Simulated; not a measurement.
# Ca2P2F2, a composed functional: a self-consistent calculation at fixed positions

Program: an electronic-structure code (development build), plane waves with its own PAW datasets. The cell is a known structure type with other elements put in, then strained and with its atoms displaced. It was generated, and needn't be a real material.

## Input

Lengths are in Å, energies in eV and positions fractional. Keys for the starting density, mixing and convergence are left out.

```yaml
crystal:
  lattice:
    - [3.671655, 0.024105, -0.014866]
    - [0.024105, 3.737738, 0.041642]
    - [-0.026029, 0.072912, 6.547913]
  atoms:
    - { symbol: Ca, position: [0.236561, 0.234442, 0.178569] }
    - { symbol: Ca, position: [0.757271, 0.737059, 0.803409] }
    - { symbol: P, position: [0.221589, 0.232616, 0.634709] }
    - { symbol: P, position: [0.795501, 0.722028, 0.35722] }
    - { symbol: F, position: [0.707048, 0.243685, 0.981335] }
    - { symbol: F, position: [0.196023, 0.722283, 0.011926] }
kpoints:
  mp_grid: { grid: [5, 5, 3], shift: [0.0, 0.0, 0.0] }
magnetization:
  spin_polarized: false
scf:
  occupations: { method: tetrahedron }
  lower_state_search: "off"
hamiltonian:
  pseudopotentials: { kind: paw }
  xc: { exchange: { b88: 0.6, rpw86: 0.4 }, correlation: pbesol }
basis:
  ecutwfc: 420
```

## Result

- Free energy: -6822.7991 eV per cell, -1137.1332 eV per atom (its zero depends on the PAW datasets)
- Valence electrons: 44
- k-points at the start of the run: 38
- Spin: not polarised

Electrons near each atom are the smooth valence density's integral over a sphere (radii in Å: Ca 1.40, P 1.39, F 0.96). The spheres may overlap, only waves up to 11 Å⁻¹ are summed, and the values aren't ionic charges.

| Atom | Electrons |
|---|---|
| Ca 1 | 8.85 |
| Ca 2 | 8.83 |
| P 3 | 4.24 |
| P 4 | 4.24 |
| F 5 | 6.79 |
| F 6 | 6.80 |

Long-wave Fourier components of the smooth valence density, as its integral over the cell times exp(-iG·r), in electrons:

| h k l | d, Å | Re | Im |
|---|---|---|---|
| 0 0 1 | 6.546 | 14.5 | 0.52 |
| 0 1 0 | 3.737 | -0.88 | -0.11 |
| 1 0 0 | 3.671 | 2.45 | 0.08 |
| 0 1 1 | 3.277 | -7.50 | -1.04 |
| 0 0 2 | 3.273 | 1.96 | -0.54 |
| 0 1 -1 | 3.215 | 6.23 | -0.16 |
| 1 0 -1 | 3.213 | 9.17 | 0.27 |
| 1 0 1 | 3.191 | -8.89 | -1.09 |
| 1 1 0 | 2.636 | -3.06 | 2.76 |
| 1 -1 0 | 2.602 | 2.23 | -3.14 |
| 0 1 2 | 2.490 | -7.41 | -1.57 |
| 1 1 1 | 2.454 | 6.15 | 3.55 |
| 1 0 -2 | 2.453 | 9.95 | -0.22 |
| 1 1 -1 | 2.437 | 6.69 | 3.50 |

This state isn't known to be the ground state.
